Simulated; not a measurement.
# LaB2, PBE: a self-consistent calculation at fixed positions

Program: an electronic-structure code (development build), plane waves with its own PAW datasets. The cell is a known structure type with other elements put in, then strained and with its atoms displaced. It was generated, and needn't be a real material.

## Input

Lengths are in Å, energies in eV and positions fractional. Keys for the starting density, mixing and convergence are left out.

```yaml
crystal:
  lattice:
    - [3.62873, 0.047472, -0.028923]
    - [-1.773252, 3.054016, 0.035533]
    - [-0.039065, 0.032862, 4.716107]
  atoms:
    - { symbol: La, position: [0.980743, 0.974789, 0.995613] }
    - { symbol: B, position: [0.342564, 0.701982, 0.412849] }
    - { symbol: B, position: [0.666451, 0.35501, 0.603443] }
kpoints:
  mp_grid: { grid: [6, 6, 4], shift: [0.5, 0.5, 0.5] }
magnetization:
  spin_polarized: false
scf:
  occupations: { method: fermi_dirac, width: 0.1475 }
  lower_state_search: "off"
hamiltonian:
  pseudopotentials: { kind: paw }
  xc: pbe
basis:
  ecutwfc: 420
```

## Result

- Free energy: -6560.2291 eV per cell, -2186.7430 eV per atom (its zero depends on the PAW datasets)
- Energy extrapolated to zero smearing: -6560.1518 eV per cell
- Valence electrons: 17
- k-points at the start of the run: 72
- Spin: not polarised

Electrons near each atom are the smooth valence density's integral over a sphere (radii in Å: La 1.40, B 1.15). The spheres may overlap, only waves up to 11 Å⁻¹ are summed, and the values aren't ionic charges.

| Atom | Electrons |
|---|---|
| La 1 | 8.29 |
| B 2 | 2.37 |
| B 3 | 2.41 |

Long-wave Fourier components of the smooth valence density, as its integral over the cell times exp(-iG·r), in electrons:

| h k l | d, Å | Re | Im |
|---|---|---|---|
| 0 0 1 | 4.715 | 3.36 | 0.39 |
| 1 0 0 | 3.162 | 2.79 | 0.58 |
| 1 -1 0 | 3.089 | 2.76 | -0.39 |
| 0 1 0 | 3.077 | 2.85 | 0.90 |
| 1 0 -1 | 2.635 | 5.04 | 0.33 |
| 1 0 1 | 2.618 | 2.82 | 0.46 |
| 1 -1 -1 | 2.609 | 2.80 | -0.24 |
| 0 1 1 | 2.594 | 4.71 | 0.13 |
| 0 1 -1 | 2.560 | 2.56 | 0.44 |
| 1 -1 1 | 2.559 | 4.69 | 0.16 |
| 0 0 2 | 2.358 | 2.70 | 0.09 |
| 1 0 -2 | 1.897 | 0.73 | 0.05 |
| 1 -1 -2 | 1.894 | 1.56 | 0.01 |
| 0 1 2 | 1.884 | 0.73 | 0.40 |

This state isn't known to be the ground state.
